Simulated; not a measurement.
# Cu4Sc4O8, PBE +U: a self-consistent calculation at fixed positions

Program: an electronic-structure code (development build), plane waves with its own PAW datasets. The cell matches entry 4000164 of the Crystallography Open Database, at 1.035 times its volume per atom.

## Input

Lengths are in Å, energies in eV and positions fractional. Keys for the starting density, mixing and convergence are left out.

```yaml
crystal:
  lattice:
    - [1.63259308, 2.82773721, 0.0]
    - [-1.63259308, 2.82773721, 11.54626481]
    - [3.26518616, 0.0, 11.54626481]
  atoms:
    - { symbol: Cu, position: [0.375, 0.2917, 0.9583] }
    - { symbol: Cu, position: [0.875, 0.7917, 0.4583] }
    - { symbol: Cu, position: [0.12495, 0.20835, 0.54165] }
    - { symbol: Cu, position: [0.62495, 0.70835, 0.04165] }
    - { symbol: Sc, position: [0.0, 0.0, 0.0] }
    - { symbol: Sc, position: [0.5, 0.5, 0.5] }
    - { symbol: Sc, position: [0.25, 0.75, 0.75] }
    - { symbol: Sc, position: [0.75, 0.25, 0.25] }
    - { symbol: O, position: [0.455155, 0.211545, 0.878145] }
    - { symbol: O, position: [0.955155, 0.711545, 0.378145] }
    - { symbol: O, position: [0.205105, 0.128195, 0.461495] }
    - { symbol: O, position: [0.705105, 0.628195, 0.961495] }
    - { symbol: O, position: [0.294845, 0.371855, 0.038455] }
    - { symbol: O, position: [0.794845, 0.871855, 0.538455] }
    - { symbol: O, position: [0.044895, 0.288505, 0.621805] }
    - { symbol: O, position: [0.544895, 0.788505, 0.121805] }
kpoints:
  mp_grid: { grid: [6, 4, 4], shift: [0.5, 0.0, 0.0] }
magnetization:
  spin_polarized: false
scf:
  occupations: { method: fermi_dirac, width: 0.0326 }
hamiltonian:
  pseudopotentials: { kind: paw }
  xc: pbe
  hubbard:
    projectors: all-electron-ortho-atomic
    sites: [{ species: Cu, l: d, u_eff: 1.21 }]
basis:
  ecutwfc: 420
```

## Result

- Free energy: -39600.7865 eV per cell, -2475.0492 eV per atom (its zero depends on the PAW datasets)
- Energy extrapolated to zero smearing: -39600.7865 eV per cell
- Valence electrons: 168
- k-points at the start of the run: 48
- Spin: not polarised

Electrons near each atom are the smooth valence density's integral over a sphere (radii in Å: Cu 1.40, Sc 1.40, O 0.95). The spheres may overlap, only waves up to 11 Å⁻¹ are summed, and the values aren't ionic charges.

| Atom | Electrons |
|---|---|
| Cu 1 | 18.91 |
| Cu 2 | 18.91 |
| Cu 3 | 18.91 |
| Cu 4 | 18.91 |
| Sc 5 | 9.85 |
| Sc 6 | 9.85 |
| Sc 7 | 9.85 |
| Sc 8 | 9.85 |
| O 9 | 5.74 |
| O 10 | 5.74 |
| O 11 | 5.74 |
| O 12 | 5.74 |
| O 13 | 5.74 |
| O 14 | 5.74 |
| O 15 | 5.74 |
| O 16 | 5.74 |

Eigenvalues of the Hubbard occupation matrices (for one spin):

- Cu 1 3d: 0.86 0.99 0.99 1.00 1.00
- Cu 2 3d: 0.86 0.99 0.99 1.00 1.00
- Cu 3 3d: 0.86 0.99 0.99 1.00 1.00
- Cu 4 3d: 0.86 0.99 0.99 1.00 1.00

Long-wave Fourier components of the smooth valence density, as its integral over the cell times exp(-iG·r), in electrons:

| h k l | d, Å | Re | Im |
|---|---|---|---|
| 0 2 2 | 5.773 | -14.3 | 0.00 |
| 0 4 4 | 2.887 | 59.7 | 0.00 |
| 1 1 0 | 2.828 | -21.8 | 0.00 |
| 0 1 -1 | 2.828 | -21.8 | 0.01 |
| 1 0 1 | 2.828 | -21.8 | -0.01 |
| 1 2 1 | 2.747 | 63.9 | 0.00 |
| 1 0 -1 | 2.747 | -63.9 | 0.00 |
| 0 0 2 | 2.747 | 63.9 | 0.02 |
| 0 2 0 | 2.747 | -63.9 | 0.02 |
| 1 1 2 | 2.747 | -63.9 | -0.02 |
| 1 -1 0 | 2.747 | 63.9 | 0.02 |
| 1 3 2 | 2.539 | 41.5 | 0.00 |
| 1 -1 -2 | 2.539 | 41.5 | 0.01 |
| 0 3 1 | 2.539 | 41.5 | -0.01 |

This state isn't known to be the ground state.
